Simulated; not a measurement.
# Y2Ag6S4, PBE: a self-consistent calculation at fixed positions

Program: an electronic-structure code (development build), plane waves with its own PAW datasets. The cell is a known structure type with other elements put in, at an estimated volume. It was generated, and needn't be a real material.

## Input

Lengths are in Å, energies in eV and positions fractional. Keys for the starting density, mixing and convergence are left out.

```yaml
crystal:
  lattice:
    - [0.0, 3.945168, 0.0]
    - [7.414333, -1.972584, 0.0]
    - [3.167656, 0.0, -7.750518]
  atoms:
    - { symbol: "Y", position: [0.1354, 0.2708, 0.9574] }
    - { symbol: "Y", position: [0.8646, 0.7292, 0.0426] }
    - { symbol: Ag, position: [0.5942, 0.1884, 0.3623] }
    - { symbol: Ag, position: [0.4058, 0.8116, 0.6377] }
    - { symbol: Ag, position: [0.689, 0.378, 0.5705] }
    - { symbol: Ag, position: [0.311, 0.622, 0.4295] }
    - { symbol: Ag, position: [0.0609, 0.1218, 0.5968] }
    - { symbol: Ag, position: [0.9391, 0.8782, 0.4032] }
    - { symbol: S, position: [0.477, 0.954, 0.2485] }
    - { symbol: S, position: [0.523, 0.046, 0.7515] }
    - { symbol: S, position: [0.1921, 0.3842, 0.3247] }
    - { symbol: S, position: [0.8079, 0.6158, 0.6753] }
kpoints:
  mp_grid: { grid: [5, 3, 3], shift: [0.0, 0.5, 0.5] }
magnetization:
  spin_polarized: false
scf:
  occupations: { method: gaussian, width: 0.2851 }
  lower_state_search: "off"
hamiltonian:
  pseudopotentials: { kind: paw }
  xc: pbe
basis:
  ecutwfc: 420
```

## Result

- Free energy: -56845.1459 eV per cell, -4737.0955 eV per atom (its zero depends on the PAW datasets)
- Energy extrapolated to zero smearing: -56845.0284 eV per cell
- Valence electrons: 160
- k-points at the start of the run: 23
- Spin: not polarised

Electrons near each atom are the smooth valence density's integral over a sphere (radii in Å: Y 1.40, Ag 1.40, S 1.32). The spheres may overlap, only waves up to 11 Å⁻¹ are summed, and the values aren't ionic charges.

| Atom | Electrons |
|---|---|
| Y 1 | 8.68 |
| Y 2 | 8.68 |
| Ag 3 | 18.55 |
| Ag 4 | 18.55 |
| Ag 5 | 18.58 |
| Ag 6 | 18.58 |
| Ag 7 | 18.63 |
| Ag 8 | 18.63 |
| S 9 | 5.74 |
| S 10 | 5.74 |
| S 11 | 5.67 |
| S 12 | 5.67 |

Long-wave Fourier components of the smooth valence density, as its integral over the cell times exp(-iG·r), in electrons:

| h k l | d, Å | Re | Im |
|---|---|---|---|
| 0 0 1 | 7.750 | -70.4 | 0.00 |
| 0 1 0 | 6.863 | 12.9 | 0.00 |
| 0 1 1 | 6.502 | -4.01 | 0.00 |
| 0 1 -1 | 4.381 | -5.66 | 0.00 |
| 0 1 2 | 4.104 | -10.5 | 0.00 |
| 0 0 2 | 3.875 | 24.0 | 0.00 |
| 1 0 0 | 3.792 | -4.13 | 0.00 |
| 1 -1 0 | 3.792 | -4.13 | 0.00 |
| 0 2 1 | 3.698 | -2.66 | 0.00 |
| 1 0 1 | 3.556 | 12.4 | 0.00 |
| 1 -1 -1 | 3.556 | 12.4 | 0.00 |
| 0 2 0 | 3.432 | -22.7 | 0.00 |
| 1 0 -1 | 3.274 | 6.38 | 0.00 |
| 1 -1 1 | 3.274 | 6.38 | 0.00 |

This state isn't known to be the ground state.
